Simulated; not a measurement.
# Ni9Y2, a composed functional: a self-consistent calculation at fixed positions

Program: an electronic-structure code (development build), plane waves with its own PAW datasets. The cell is a crystal's, with a point defect. It was generated, and needn't be a real material.

## Input

Lengths are in Å, energies in eV and positions fractional. Keys for the starting density, mixing and convergence are left out.

```yaml
crystal:
  lattice:
    - [2.404023, 4.158196, 0.03814]
    - [-2.430132, 4.173271, 0.082671]
    - [-0.072636, 0.113774, 8.024718]
  atoms:
    - { symbol: Ni, position: [0.484904, 0.507728, 0.264936] }
    - { symbol: Ni, position: [0.51279, 0.491564, 0.747217] }
    - { symbol: Ni, position: [0.49827, 0.004634, 0.743233] }
    - { symbol: Ni, position: [0.99448, 0.491693, 0.246765] }
    - { symbol: Ni, position: [0.994961, 0.508969, 0.74604] }
    - { symbol: Ni, position: [0.318242, 0.348964, 0.999044] }
    - { symbol: Ni, position: [0.328676, 0.337304, 0.499752] }
    - { symbol: Ni, position: [0.684833, 0.66389, 0.003012] }
    - { symbol: Ni, position: [0.66948, 0.657908, 0.499792] }
    - { symbol: "Y", position: [0.999331, 0.993652, 0.999937] }
    - { symbol: "Y", position: [0.994717, 0.00871, 0.514679] }
kpoints:
  mp_grid: { grid: [4, 4, 3], shift: [0.0, 0.5, 0.0] }
magnetization:
  spin_polarized: false
scf:
  occupations: { method: fermi_dirac, width: 0.0855 }
  lower_state_search: "off"
hamiltonian:
  pseudopotentials: { kind: paw }
  xc: { exchange: slater, correlation: pbe }
basis:
  ecutwfc: 420
```

## Result

- Free energy: -59091.4046 eV per cell, -5371.9459 eV per atom (its zero depends on the PAW datasets)
- Energy extrapolated to zero smearing: -59091.2219 eV per cell
- Valence electrons: 184
- k-points at the start of the run: 24
- Spin: not polarised

Electrons near each atom are the smooth valence density's integral over a sphere (radii in Å: Ni 1.38, Y 1.40). The spheres may overlap, only waves up to 11 Å⁻¹ are summed, and the values aren't ionic charges.

| Atom | Electrons |
|---|---|
| Ni 1 | 17.72 |
| Ni 2 | 17.94 |
| Ni 3 | 17.94 |
| Ni 4 | 17.74 |
| Ni 5 | 17.97 |
| Ni 6 | 17.78 |
| Ni 7 | 17.87 |
| Ni 8 | 17.80 |
| Ni 9 | 17.85 |
| Y 10 | 8.95 |
| Y 11 | 8.97 |

Long-wave Fourier components of the smooth valence density, as its integral over the cell times exp(-iG·r), in electrons:

| h k l | d, Å | Re | Im |
|---|---|---|---|
| 0 0 1 | 8.021 | -2.69 | 17.9 |
| 0 1 0 | 4.191 | -65.3 | -0.12 |
| 1 0 0 | 4.170 | -28.4 | 0.94 |
| 1 1 0 | 4.164 | -32.7 | 0.30 |
| 0 0 2 | 4.011 | -1.02 | -1.95 |
| 0 1 1 | 3.761 | 1.35 | 17.0 |
| 1 1 1 | 3.740 | -3.68 | -12.6 |
| 1 0 -1 | 3.702 | 6.47 | 14.2 |
| 1 0 1 | 3.698 | 2.32 | -14.0 |
| 0 1 -1 | 3.670 | 0.00 | -13.9 |
| 1 1 -1 | 3.654 | -1.41 | 15.3 |
| 0 1 2 | 2.942 | 21.3 | -2.06 |
| 1 1 2 | 2.931 | -4.50 | 4.56 |
| 1 0 -2 | 2.893 | -1.56 | 2.55 |

This state isn't known to be the ground state.
